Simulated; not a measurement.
# N4Zn2Li6, PBE: a self-consistent calculation at fixed positions

Program: an electronic-structure code (development build), plane waves with its own PAW datasets. The cell is disordered. It was generated, and needn't be a real material.

## Input

Lengths are in Å, energies in eV and positions fractional. Keys for the starting density, mixing and convergence are left out.

```yaml
crystal:
  lattice:
    - [5.258627, -0.463214, -0.324887]
    - [0.512522, 5.071789, 0.156604]
    - [-0.590513, -0.319425, 4.930304]
  atoms:
    - { symbol: "N", position: [0.929066, 0.584445, 0.206032] }
    - { symbol: "N", position: [0.612371, 0.914642, 0.123832] }
    - { symbol: "N", position: [0.545726, 0.415362, 0.897426] }
    - { symbol: "N", position: [0.462146, 0.241976, 0.167545] }
    - { symbol: Zn, position: [0.200826, 0.855547, 0.378459] }
    - { symbol: Zn, position: [0.546285, 0.08359, 0.646497] }
    - { symbol: Li, position: [0.825836, 0.763063, 0.843141] }
    - { symbol: Li, position: [0.24418, 0.403285, 0.462532] }
    - { symbol: Li, position: [0.260315, 0.885108, 0.899233] }
    - { symbol: Li, position: [0.901462, 0.170877, 0.172815] }
    - { symbol: Li, position: [0.154715, 0.421203, 0.923156] }
    - { symbol: Li, position: [0.699464, 0.463453, 0.468921] }
kpoints:
  mp_grid: { grid: [4, 4, 4], shift: [0.5, 0.5, 0.0] }
magnetization:
  spin_polarized: false
scf:
  occupations: { method: fermi_dirac }
  lower_state_search: "off"
hamiltonian:
  pseudopotentials: { kind: paw }
  xc: pbe
basis:
  ecutwfc: 420
```

## Result

- Free energy: -9396.0733 eV per cell, -783.0061 eV per atom (its zero depends on the PAW datasets)
- Energy extrapolated to zero smearing: -9396.0168 eV per cell
- Valence electrons: 62
- k-points at the start of the run: 32
- Spin: not polarised

Electrons near each atom are the smooth valence density's integral over a sphere (radii in Å: N 1.02, Zn 1.40, Li 1.40). The spheres may overlap, only waves up to 11 Å⁻¹ are summed, and the values aren't ionic charges.

| Atom | Electrons |
|---|---|
| N 1 | 4.62 |
| N 2 | 4.49 |
| N 3 | 4.58 |
| N 4 | 4.60 |
| Zn 5 | 11.40 |
| Zn 6 | 11.44 |
| Li 7 | 3.19 |
| Li 8 | 3.20 |
| Li 9 | 3.15 |
| Li 10 | 3.25 |
| Li 11 | 3.20 |
| Li 12 | 3.07 |

Long-wave Fourier components of the smooth valence density, as its integral over the cell times exp(-iG·r), in electrons:

| h k l | d, Å | Re | Im |
|---|---|---|---|
| 1 0 0 | 5.209 | -11.1 | -2.92 |
| 0 1 0 | 5.095 | 8.47 | -0.24 |
| 0 0 1 | 4.896 | -1.90 | -6.14 |
| 1 0 -1 | 3.922 | 5.07 | 16.1 |
| 1 1 0 | 3.648 | -3.46 | 8.41 |
| 1 -1 0 | 3.637 | -13.0 | -14.2 |
| 0 1 -1 | 3.611 | -12.2 | -3.22 |
| 0 1 1 | 3.455 | -0.53 | -0.24 |
| 1 0 1 | 3.294 | -4.23 | -3.51 |
| 1 1 -1 | 3.166 | 1.02 | 5.26 |
| 1 -1 -1 | 3.053 | 10.7 | 4.97 |
| 1 -1 1 | 2.802 | 4.61 | 6.12 |
| 1 1 1 | 2.732 | -8.43 | -3.66 |
| 2 0 0 | 2.604 | 1.48 | -8.82 |

This state isn't known to be the ground state.
